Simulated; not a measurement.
# NiO2Ag2, a composed functional: a self-consistent calculation at fixed positions

Program: an electronic-structure code (development build), plane waves with its own PAW datasets. The cell is strained, with displaced atoms. It was generated, and needn't be a real material.

## Input

Lengths are in Å, energies in eV and positions fractional. Keys for the starting density, mixing and convergence are left out.

```yaml
crystal:
  lattice:
    - [-0.012368, 3.003948, 0.001614]
    - [2.607893, -1.512685, 0.006377]
    - [-0.896267, 1.501098, -8.315614]
  atoms:
    - { symbol: Ni, position: [0.000522, 0.014745, 0.001168], spin: 2.0 }
    - { symbol: O, position: [0.396628, 0.663392, 0.879509] }
    - { symbol: O, position: [0.610334, 0.351446, 0.12492] }
    - { symbol: Ag, position: [0.797501, 0.228639, 0.635925] }
    - { symbol: Ag, position: [0.223042, 0.788363, 0.361838] }
kpoints:
  mp_grid: { grid: [7, 7, 2], shift: [0, 0, 0] }
magnetization:
  spin_polarized: true
scf:
  occupations: { method: fermi_dirac }
hamiltonian:
  pseudopotentials: { kind: paw }
  xc: { exchange: pbe, correlation: pbe, exx: { coeff: 0.273 } }
basis:
  ecutwfc: 420
```

## Result

- Free energy: -22156.4692 eV per cell, -4431.2938 eV per atom (its zero depends on the PAW datasets)
- Energy extrapolated to zero smearing: -22156.4657 eV per cell
- Valence electrons: 68
- k-points at the start of the run: 50
- Spin: collinear
- Total spin moment of the cell: about 1.1 μB

Electrons near each atom are the smooth valence density's integral over a sphere (radii in Å: Ni 1.38, O 0.95, Ag 1.40). The spheres may overlap, only waves up to 11 Å⁻¹ are summed, and the values aren't ionic charges. The spin moments are the program's own, from other spheres that don't overlap.

| Atom | Electrons | Spin moment, μB |
|---|---|---|
| Ni 1 | 17.93 | 1.14 |
| O 2 | 5.62 | -0.07 |
| O 3 | 5.62 | -0.08 |
| Ag 4 | 17.93 | 0.01 |
| Ag 5 | 17.93 | 0.01 |

Long-wave Fourier components of the smooth valence density, as the integral over the cell of the density times exp(-iG·r), in electrons:

| h k l | d, Å | Re | Im |
|---|---|---|---|
| 0 0 1 | 8.314 | 2.20 | -0.41 |
| 0 0 2 | 4.157 | 11.0 | -0.29 |
| 0 0 3 | 2.771 | 27.2 | 0.38 |
| 1 -1 1 | 2.597 | 12.8 | 0.93 |
| 0 1 0 | 2.586 | 12.1 | -1.16 |
| 1 0 0 | 2.579 | 11.3 | -0.24 |
| 1 -1 0 | 2.554 | -8.58 | 1.31 |
| 0 1 -1 | 2.550 | -5.48 | 0.07 |
| 1 0 1 | 2.536 | -8.27 | 1.03 |
| 1 -1 2 | 2.410 | 15.7 | 0.95 |
| 1 0 -1 | 2.397 | 16.7 | -0.76 |
| 0 1 1 | 2.396 | 17.5 | -1.35 |
| 0 1 -2 | 2.312 | 36.3 | -2.29 |
| 1 -1 -1 | 2.311 | 34.3 | 0.96 |

This state isn't known to be the ground state.
